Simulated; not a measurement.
# HgAuCs2Br6, a composed functional: a self-consistent calculation at fixed positions

Program: an electronic-structure code (development build), plane waves with its own PAW datasets. The cell is a known structure type with other elements put in, at an estimated volume. It was generated, and needn't be a real material.

## Input

Lengths are in Å, energies in eV and positions fractional. Keys for the starting density, mixing and convergence are left out.

```yaml
crystal:
  lattice:
    - [0.0, 5.564942, 5.564942]
    - [5.564942, 0.0, 5.564942]
    - [5.564942, 5.564942, 0.0]
  atoms:
    - { symbol: Hg, position: [0.0, 0.0, 0.0] }
    - { symbol: Au, position: [0.5, 0.5, 0.5] }
    - { symbol: Cs, position: [0.25, 0.25, 0.25] }
    - { symbol: Cs, position: [0.75, 0.75, 0.75] }
    - { symbol: Br, position: [0.25055, 0.74945, 0.25055] }
    - { symbol: Br, position: [0.25055, 0.74945, 0.74945] }
    - { symbol: Br, position: [0.74945, 0.25055, 0.74945] }
    - { symbol: Br, position: [0.74945, 0.25055, 0.25055] }
    - { symbol: Br, position: [0.25055, 0.25055, 0.74945] }
    - { symbol: Br, position: [0.74945, 0.74945, 0.25055] }
kpoints:
  mp_grid: { grid: [2, 2, 2], shift: [0, 0, 0] }
magnetization:
  spin_polarized: false
scf:
  occupations: { method: fermi_dirac }
hamiltonian:
  pseudopotentials: { kind: paw }
  xc:
    exchange: hjs_pbesol
    correlation: pbesol
    exx: { coeff: 0.205, omega: 0.197 }
basis:
  ecutwfc: 420
```

## Result

The hybrid ran on the mesh above. Its free energy and density were then corrected to a 3×3×3 mesh, by adding the change that a PBEsol run showed between the two meshes.

- Free energy: -54459.7110 eV per cell, -5445.9711 eV per atom (its zero depends on the PAW datasets)
- Valence electrons: 99
- k-points at the start of the run: 3
- Spin: not polarised

Electrons near each atom are the smooth valence density's integral over a sphere (radii in Å: Hg 1.40, Au 1.40, Cs 1.40, Br 1.40). The spheres may overlap, only waves up to 11 Å⁻¹ are summed, and the values aren't ionic charges.

| Atom | Electrons |
|---|---|
| Hg 1 | 18.44 |
| Au 2 | 17.60 |
| Cs 3 | 6.67 |
| Cs 4 | 6.67 |
| Br 5 | 6.03 |
| Br 6 | 6.03 |
| Br 7 | 6.03 |
| Br 8 | 6.03 |
| Br 9 | 6.03 |
| Br 10 | 6.03 |

Long-wave Fourier components of the smooth valence density, as its integral over the cell times exp(-iG·r), in electrons:

| h k l | d, Å | Re | Im |
|---|---|---|---|
| 0 0 1 | 6.426 | 0.74 | 0.00 |
| 0 1 0 | 6.426 | 0.74 | 0.00 |
| 1 0 0 | 6.426 | 0.74 | 0.00 |
| 1 1 1 | 6.426 | 0.74 | 0.00 |
| 0 1 1 | 5.565 | 31.7 | 0.00 |
| 1 0 1 | 5.565 | 31.7 | 0.00 |
| 1 1 0 | 5.565 | 31.7 | 0.00 |
| 0 1 -1 | 3.935 | 29.5 | 0.00 |
| 1 0 -1 | 3.935 | 29.5 | 0.00 |
| 1 1 2 | 3.935 | 29.5 | 0.00 |
| 1 2 1 | 3.935 | 29.5 | 0.00 |
| 1 -1 0 | 3.935 | 29.5 | 0.00 |
| 2 1 1 | 3.935 | 29.5 | 0.00 |
| 0 1 2 | 3.356 | 0.80 | 0.00 |

This state isn't known to be the ground state.
